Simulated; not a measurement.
# Fe, PBE: a self-consistent calculation at fixed positions

Program: an electronic-structure code (development build), plane waves with its own PAW datasets. The system is an isolated atom, molecule or cluster in a periodic box.

## Input

Lengths are in Å, energies in eV and positions fractional. Keys for the starting density, mixing and convergence are left out.

```yaml
crystal:
  lattice:
    - [9.945913, 0.0, 0.0]
    - [0.0, 11.542789, 0.0]
    - [0.0, 0.0, 10.568493]
  atoms:
    - { symbol: Fe, position: [0.816124, 0.97518, 0.131901] }
kpoints:
  mp_grid: { grid: [1, 1, 1], shift: [0.0, 0.0, 0.0] }
magnetization:
  spin_polarized: false
scf:
  occupations: { method: fermi_dirac }
  lower_state_search: "off"
hamiltonian:
  pseudopotentials: { kind: paw }
  xc: pbe
basis:
  ecutwfc: 420
```

## Result

- Free energy: -4472.9896 eV per cell, -4472.9896 eV per atom (its zero depends on the PAW datasets)
- Energy extrapolated to zero smearing: -4472.6086 eV per cell
- Valence electrons: 16
- k-points at the start of the run: 1
- Spin: not polarised

Electrons near each atom are the smooth valence density's integral over a sphere (radii in Å: Fe 1.40). The spheres may overlap, only waves up to 11 Å⁻¹ are summed, and the values aren't ionic charges.

| Atom | Electrons |
|---|---|
| Fe 1 | 14.79 |

Long-wave Fourier components of the smooth valence density, as its integral over the cell times exp(-iG·r), in electrons:

| h k l | d, Å | Re | Im |
|---|---|---|---|
| 0 1 0 | 11.543 | 15.3 | 2.41 |
| 0 0 1 | 10.569 | 10.4 | -11.4 |
| 1 0 0 | 9.946 | 6.20 | 14.1 |
| 0 1 1 | 7.795 | 11.7 | -9.35 |
| 0 1 -1 | 7.795 | 8.30 | 12.5 |
| 1 1 0 | 7.535 | 3.83 | 14.4 |
| 1 -1 0 | 7.535 | 8.08 | 12.6 |
| 1 0 1 | 7.243 | 14.1 | 4.77 |
| 1 0 -1 | 7.243 | -5.97 | 13.6 |
| 1 1 1 | 6.135 | 12.8 | 6.72 |
| 1 1 -1 | 6.135 | -7.80 | 12.2 |
| 1 -1 1 | 6.135 | 14.3 | 2.46 |
| 1 -1 -1 | 6.135 | -3.68 | 14.0 |
| 0 2 0 | 5.771 | 13.6 | 4.39 |

This state isn't known to be the ground state.
